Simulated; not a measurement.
# In2Sm2Ag4, PBE: a self-consistent calculation at fixed positions

Program: an electronic-structure code (development build), plane waves with its own PAW datasets. The cell is strained, with displaced atoms. It was generated, and needn't be a real material.

## Input

Lengths are in Å, energies in eV and positions fractional. Keys for the starting density, mixing and convergence are left out.

```yaml
crystal:
  lattice:
    - [-3.519032, 7.26402, 3.609051]
    - [3.58176, 0.000293, 3.671193]
    - [3.516054, 3.597522, 0.065999]
  atoms:
    - { symbol: In, position: [0.997677, 0.022638, 0.00263] }
    - { symbol: In, position: [0.48944, 0.491444, 0.003766] }
    - { symbol: Sm, position: [0.256603, 0.750986, 0.508528] }
    - { symbol: Sm, position: [0.755455, 0.286159, 0.477776] }
    - { symbol: Ag, position: [0.125807, 0.381185, 0.24093] }
    - { symbol: Ag, position: [0.621972, 0.863537, 0.237058] }
    - { symbol: Ag, position: [0.377941, 0.130883, 0.74396] }
    - { symbol: Ag, position: [0.873416, 0.626872, 0.75592] }
kpoints:
  mp_grid: { grid: [2, 4, 5], shift: [0.5, 0.0, 0.5] }
magnetization:
  spin_polarized: false
scf:
  occupations: { method: fermi_dirac }
  lower_state_search: "off"
hamiltonian:
  pseudopotentials: { kind: paw }
  xc: pbe
basis:
  ecutwfc: 420
```

## Result

- Free energy: -58040.3771 eV per cell, -7255.0471 eV per atom (its zero depends on the PAW datasets)
- Energy extrapolated to zero smearing: -58039.5345 eV per cell
- Valence electrons: 134
- k-points at the start of the run: 20
- Spin: not polarised

Electrons near each atom are the smooth valence density's integral over a sphere (radii in Å: In 1.40, Sm 1.40, Ag 1.40). The spheres may overlap, only waves up to 11 Å⁻¹ are summed, and the values aren't ionic charges.

| Atom | Electrons |
|---|---|
| In 1 | 11.40 |
| In 2 | 11.42 |
| Sm 3 | 13.69 |
| Sm 4 | 13.69 |
| Ag 5 | 18.07 |
| Ag 6 | 18.06 |
| Ag 7 | 18.07 |
| Ag 8 | 18.06 |

Long-wave Fourier components of the smooth valence density, as its integral over the cell times exp(-iG·r), in electrons:

| h k l | d, Å | Re | Im |
|---|---|---|---|
| 1 0 0 | 8.266 | -0.74 | -0.56 |
| 0 1 0 | 4.382 | -4.16 | -0.69 |
| 1 0 1 | 4.317 | 2.26 | 0.57 |
| 0 1 1 | 4.302 | 1.01 | 0.30 |
| 1 -1 0 | 4.183 | -2.26 | -0.17 |
| 1 1 1 | 4.182 | -6.94 | 1.84 |
| 2 0 0 | 4.133 | -2.56 | 3.23 |
| 0 0 1 | 4.080 | -0.98 | -1.27 |
| 1 1 0 | 3.622 | -19.5 | -3.05 |
| 2 0 1 | 3.614 | -19.1 | -1.74 |
| 1 -1 -1 | 3.532 | -19.0 | 4.17 |
| 2 1 1 | 3.341 | 1.91 | -3.90 |
| 2 -1 0 | 3.305 | 1.82 | 1.75 |
| 1 0 -1 | 3.232 | -0.70 | 0.64 |

This state isn't known to be the ground state.
